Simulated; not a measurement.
# ClOs2As2, r2SCAN: a self-consistent calculation at fixed positions

Program: an electronic-structure code (development build), plane waves with its own PAW datasets. The cell is a known structure type with other elements put in, at an estimated volume. It was generated, and needn't be a real material.

## Input

Lengths are in Å, energies in eV and positions fractional. Keys for the starting density, mixing and convergence are left out.

```yaml
crystal:
  lattice:
    - [0.0, 4.277297, 0.0]
    - [4.277297, 0.0, 0.0]
    - [2.138648, 2.138648, -4.997317]
  atoms:
    - { symbol: Cl, position: [0.0, 0.0, 0.0] }
    - { symbol: Os, position: [0.75, 0.25, 0.5] }
    - { symbol: Os, position: [0.25, 0.75, 0.5] }
    - { symbol: As, position: [0.375, 0.375, 0.25] }
    - { symbol: As, position: [0.625, 0.625, 0.75] }
kpoints:
  mp_grid: { grid: [5, 5, 4], shift: [0.0, 0.0, 0.5] }
magnetization:
  spin_polarized: false
scf:
  occupations: { method: gaussian, width: 0.0144 }
  lower_state_search: "off"
hamiltonian:
  pseudopotentials: { kind: paw }
  xc: r2scan
basis:
  ecutwfc: 500
```

## Result

- Free energy: -33606.2500 eV per cell, -6721.2500 eV per atom (its zero depends on the PAW datasets)
- Energy extrapolated to zero smearing: -33606.2499 eV per cell
- Valence electrons: 69
- k-points at the start of the run: 30
- Spin: not polarised

Electrons near each atom are the smooth valence density's integral over a sphere (radii in Å: Cl 1.28, Os 1.40, As 1.40). The spheres may overlap, only waves up to 11 Å⁻¹ are summed, and the values aren't ionic charges.

| Atom | Electrons |
|---|---|
| Cl 1 | 6.15 |
| Os 2 | 14.88 |
| Os 3 | 14.88 |
| As 4 | 14.48 |
| As 5 | 14.48 |

Long-wave Fourier components of the smooth valence density, as its integral over the cell times exp(-iG·r), in electrons:

| h k l | d, Å | Re | Im |
|---|---|---|---|
| 0 0 1 | 4.997 | -20.2 | 0.00 |
| 0 1 0 | 3.932 | -11.6 | 0.00 |
| 1 0 0 | 3.932 | -11.6 | 0.00 |
| 0 1 1 | 3.932 | -11.6 | 0.00 |
| 1 0 1 | 3.932 | -11.6 | 0.00 |
| 1 1 1 | 3.025 | 5.26 | 0.00 |
| 1 -1 0 | 3.025 | 5.26 | 0.00 |
| 0 1 -1 | 2.628 | 15.9 | 0.00 |
| 1 0 -1 | 2.628 | 15.9 | 0.00 |
| 0 1 2 | 2.628 | 15.9 | 0.00 |
| 1 0 2 | 2.628 | 15.9 | 0.00 |
| 1 1 0 | 2.587 | 18.0 | 0.00 |
| 1 1 2 | 2.587 | 18.0 | 0.00 |
| 1 -1 1 | 2.587 | 18.0 | 0.00 |

This state isn't known to be the ground state.
